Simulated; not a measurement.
# S8Sm4Ni4, PBE: a self-consistent calculation at fixed positions

Program: an electronic-structure code (development build), plane waves with its own PAW datasets. The cell is a known structure type with other elements put in, then strained and with its atoms displaced. It was generated, and needn't be a real material.

## Input

Lengths are in Å, energies in eV and positions fractional. Keys for the starting density, mixing and convergence are left out.

```yaml
crystal:
  lattice:
    - [6.198462, 0.023422, 0.036831]
    - [0.025726, 6.786849, 0.023923]
    - [-0.905152, 0.019011, 6.307679]
  atoms:
    - { symbol: S, position: [0.583716, 0.268501, 0.025697] }
    - { symbol: S, position: [0.422563, 0.762975, 0.490402] }
    - { symbol: S, position: [0.418687, 0.730453, 0.994966] }
    - { symbol: S, position: [0.550053, 0.220234, 0.496681] }
    - { symbol: Sm, position: [0.321309, 0.043992, 0.21732] }
    - { symbol: Sm, position: [0.685981, 0.559097, 0.297058] }
    - { symbol: Sm, position: [0.671353, 0.969803, 0.814894] }
    - { symbol: Sm, position: [0.314016, 0.437951, 0.694939] }
    - { symbol: S, position: [0.07971, 0.380797, 0.280333] }
    - { symbol: S, position: [0.917486, 0.890496, 0.199172] }
    - { symbol: S, position: [0.906949, 0.609143, 0.732131] }
    - { symbol: S, position: [0.093087, 0.138612, 0.77252] }
    - { symbol: Ni, position: [0.094632, 0.667053, 0.065037] }
    - { symbol: Ni, position: [0.89003, 0.146638, 0.43813] }
    - { symbol: Ni, position: [0.9039, 0.35586, 0.932213] }
    - { symbol: Ni, position: [0.088006, 0.847986, 0.575936] }
kpoints:
  mp_grid: { grid: [3, 3, 3], shift: [0.0, 0.5, 0.0] }
magnetization:
  spin_polarized: false
scf:
  occupations: { method: fermi_dirac }
  lower_state_search: "off"
hamiltonian:
  pseudopotentials: { kind: paw }
  xc: pbe
basis:
  ecutwfc: 420
```

## Result

- Free energy: -63555.2706 eV per cell, -3972.2044 eV per atom (its zero depends on the PAW datasets)
- Energy extrapolated to zero smearing: -63553.9126 eV per cell
- Valence electrons: 184
- k-points at the start of the run: 14
- Spin: not polarised

Electrons near each atom are the smooth valence density's integral over a sphere (radii in Å: S 1.32, Sm 1.40, Ni 1.38). The spheres may overlap, only waves up to 11 Å⁻¹ are summed, and the values aren't ionic charges.

| Atom | Electrons |
|---|---|
| S 1 | 5.65 |
| S 2 | 5.60 |
| S 3 | 5.64 |
| S 4 | 5.70 |
| Sm 5 | 14.01 |
| Sm 6 | 13.92 |
| Sm 7 | 13.91 |
| Sm 8 | 13.95 |
| S 9 | 5.52 |
| S 10 | 5.63 |
| S 11 | 5.59 |
| S 12 | 5.58 |
| Ni 13 | 18.10 |
| Ni 14 | 17.88 |
| Ni 15 | 18.12 |
| Ni 16 | 17.77 |

Long-wave Fourier components of the smooth valence density, as its integral over the cell times exp(-iG·r), in electrons:

| h k l | d, Å | Re | Im |
|---|---|---|---|
| 0 1 0 | 6.787 | 2.04 | -0.55 |
| 0 0 1 | 6.313 | 0.54 | -0.23 |
| 1 0 0 | 6.141 | 31.1 | 1.05 |
| 1 0 -1 | 4.736 | -0.06 | -0.53 |
| 0 1 1 | 4.639 | -16.2 | 1.42 |
| 0 1 -1 | 4.606 | -21.6 | 3.76 |
| 1 1 0 | 4.573 | 16.2 | 2.30 |
| 1 -1 0 | 4.534 | -19.8 | -2.40 |
| 1 0 1 | 4.130 | 2.49 | 3.82 |
| 1 1 -1 | 3.886 | -4.29 | 0.36 |
| 1 -1 -1 | 3.881 | -8.01 | -0.53 |
| 1 1 1 | 3.544 | -45.4 | -1.22 |
| 1 -1 1 | 3.512 | -47.9 | -1.66 |
| 0 2 0 | 3.393 | 0.47 | -0.60 |

This state isn't known to be the ground state.
